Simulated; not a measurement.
# Mg2Mo2Eu, BLYP +U with spin-orbit coupling: a self-consistent calculation at fixed positions

Program: an electronic-structure code (development build), plane waves with its own PAW datasets. The cell is a known structure type with other elements put in, at an estimated volume. It was generated, and needn't be a real material.

## Input

Lengths are in Å, energies in eV and positions fractional. Keys for the starting density, mixing and convergence are left out.

```yaml
crystal:
  lattice:
    - [4.31758, 0.0, 0.0]
    - [-2.15879, 3.739135, 0.0]
    - [0.0, 0.0, 7.103086]
  atoms:
    - { symbol: Mg, position: [0.3333, 0.6667, 0.6308] }
    - { symbol: Mg, position: [0.6667, 0.3333, 0.3692] }
    - { symbol: Mo, position: [0.6667, 0.3333, 0.7471] }
    - { symbol: Mo, position: [0.3333, 0.6667, 0.2529] }
    - { symbol: Eu, position: [0.0, 0.0, 0.0] }
kpoints:
  mp_grid: { grid: [5, 5, 3], shift: [0.0, 0.0, 0.5] }
magnetization:
  noncollinear: true
  spin_orbit: true
scf:
  occupations: { method: fermi_dirac }
hamiltonian:
  pseudopotentials: { kind: paw_fr }
  xc: blyp
  hubbard:
    projectors: all-electron-ortho-atomic
    sites: [{ species: Mo, l: d, u: 5.36, j: 0.38 }]
basis:
  ecutwfc: 420
```

## Result

- Free energy: -22570.9995 eV per cell, -4514.1999 eV per atom (its zero depends on the PAW datasets)
- Energy extrapolated to zero smearing: -22570.8091 eV per cell
- Valence electrons: 65
- k-points at the start of the run: 24
- Spin: spinor wavefunctions, with every site's spin moment under 0.01 μB

Electrons near each atom are the smooth valence density's integral over a sphere (radii in Å: Mg 1.40, Mo 1.40, Eu 1.40). The spheres may overlap, only waves up to 11 Å⁻¹ are summed, and the values aren't ionic charges.

| Atom | Electrons |
|---|---|
| Mg 1 | 9.34 |
| Mg 2 | 9.34 |
| Mo 3 | 12.72 |
| Mo 4 | 12.72 |
| Eu 5 | 14.84 |

Eigenvalues of the Hubbard occupation matrices (spin and orbital together):

- Mo 3 4d: 0.10 0.10 0.10 0.10 0.84 0.84 0.90 0.90 0.91 0.91
- Mo 4 4d: 0.10 0.10 0.10 0.10 0.84 0.84 0.90 0.90 0.91 0.91

Long-wave Fourier components of the smooth valence density, as its integral over the cell times exp(-iG·r), in electrons:

| h k l | d, Å | Re | Im |
|---|---|---|---|
| 0 0 1 | 7.103 | 2.01 | 0.00 |
| 0 1 0 | 3.739 | -5.87 | 0.00 |
| 1 0 0 | 3.739 | -5.87 | 0.00 |
| 1 -1 0 | 3.739 | -5.89 | 0.00 |
| 0 0 2 | 3.551 | -8.35 | 0.00 |
| 0 1 1 | 3.309 | 21.1 | 0.00 |
| 0 1 -1 | 3.309 | 10.3 | 0.00 |
| 1 0 1 | 3.309 | 10.3 | 0.00 |
| 1 0 -1 | 3.309 | 21.1 | 0.00 |
| 1 -1 1 | 3.309 | 21.1 | 0.00 |
| 1 -1 -1 | 3.309 | 10.3 | 0.00 |
| 0 1 2 | 2.575 | 26.3 | 0.00 |
| 0 1 -2 | 2.575 | 4.21 | 0.00 |
| 1 0 2 | 2.575 | 4.21 | 0.00 |

A later search on this cell and these settings reached a lower state, so the state above isn't the ground state.
